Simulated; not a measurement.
# Na6O5Pb, PBE: a self-consistent calculation at fixed positions

Program: an electronic-structure code (development build), plane waves with its own PAW datasets. The cell is strained, with displaced atoms. It was generated, and needn't be a real material.

## Input

Lengths are in Å, energies in eV and positions fractional. Keys for the starting density, mixing and convergence are left out.

```yaml
crystal:
  lattice:
    - [-0.166367, 0.199258, 5.436705]
    - [3.736876, -3.892418, 2.464261]
    - [3.701635, 3.69081, -2.695495]
  atoms:
    - { symbol: Na, position: [0.298589, 0.008525, 0.59459] }
    - { symbol: Na, position: [0.282946, 0.418553, 0.039701] }
    - { symbol: Na, position: [0.711708, 0.994961, 0.451561] }
    - { symbol: Na, position: [0.69782, 0.560854, 0.994354] }
    - { symbol: O, position: [0.974264, 0.296527, 0.288384] }
    - { symbol: O, position: [0.263859, 0.718893, 0.228192] }
    - { symbol: O, position: [0.008807, 0.71937, 0.718393] }
    - { symbol: O, position: [0.742846, 0.287811, 0.731578] }
    - { symbol: O, position: [0.460848, 0.993548, 0.994952] }
    - { symbol: Na, position: [0.768954, 0.491696, 0.498953] }
    - { symbol: Na, position: [0.261338, 0.493437, 0.487038] }
    - { symbol: Pb, position: [0.044934, 0.005164, 0.966693] }
kpoints:
  mp_grid: { grid: [4, 3, 4], shift: [0.5, 0.0, 0.5] }
magnetization:
  spin_polarized: false
scf:
  occupations: { method: fermi_dirac }
  lower_state_search: "off"
hamiltonian:
  pseudopotentials: { kind: paw }
  xc: pbe
basis:
  ecutwfc: 420
```

## Result

- Free energy: -23661.6677 eV per cell, -1971.8056 eV per atom (its zero depends on the PAW datasets)
- Energy extrapolated to zero smearing: -23661.6676 eV per cell
- Valence electrons: 98
- k-points at the start of the run: 24
- Spin: not polarised

Electrons near each atom are the smooth valence density's integral over a sphere (radii in Å: Na 1.40, O 0.95, Pb 1.40). The spheres may overlap, only waves up to 11 Å⁻¹ are summed, and the values aren't ionic charges.

| Atom | Electrons |
|---|---|
| Na 1 | 8.53 |
| Na 2 | 8.82 |
| Na 3 | 8.65 |
| Na 4 | 8.67 |
| O 5 | 5.64 |
| O 6 | 5.67 |
| O 7 | 5.72 |
| O 8 | 5.71 |
| O 9 | 5.61 |
| Na 10 | 9.03 |
| Na 11 | 8.73 |
| Pb 12 | 12.37 |

Long-wave Fourier components of the smooth valence density, as the integral over the cell of the density times exp(-iG·r), in electrons:

| h k l | d, Å | Re | Im |
|---|---|---|---|
| 0 1 0 | 5.502 | -2.70 | -1.78 |
| 0 0 1 | 5.235 | -0.28 | 2.09 |
| 1 0 0 | 4.596 | 6.97 | -3.72 |
| 1 0 -1 | 4.505 | 6.47 | -8.42 |
| 1 1 -1 | 4.304 | 5.70 | -7.01 |
| 1 1 0 | 4.259 | 5.76 | -5.20 |
| 0 1 -1 | 3.880 | 3.89 | -4.80 |
| 0 1 1 | 3.711 | 2.83 | 7.48 |
| 1 -1 0 | 3.077 | -4.15 | -3.08 |
| 1 -1 -1 | 3.006 | -4.09 | -4.32 |
| 1 0 1 | 2.906 | -4.69 | -3.99 |
| 1 0 -2 | 2.837 | 1.11 | -4.13 |
| 1 2 -1 | 2.831 | -0.01 | -0.86 |
| 1 1 -2 | 2.819 | -8.01 | -3.51 |

This state isn't known to be the ground state.
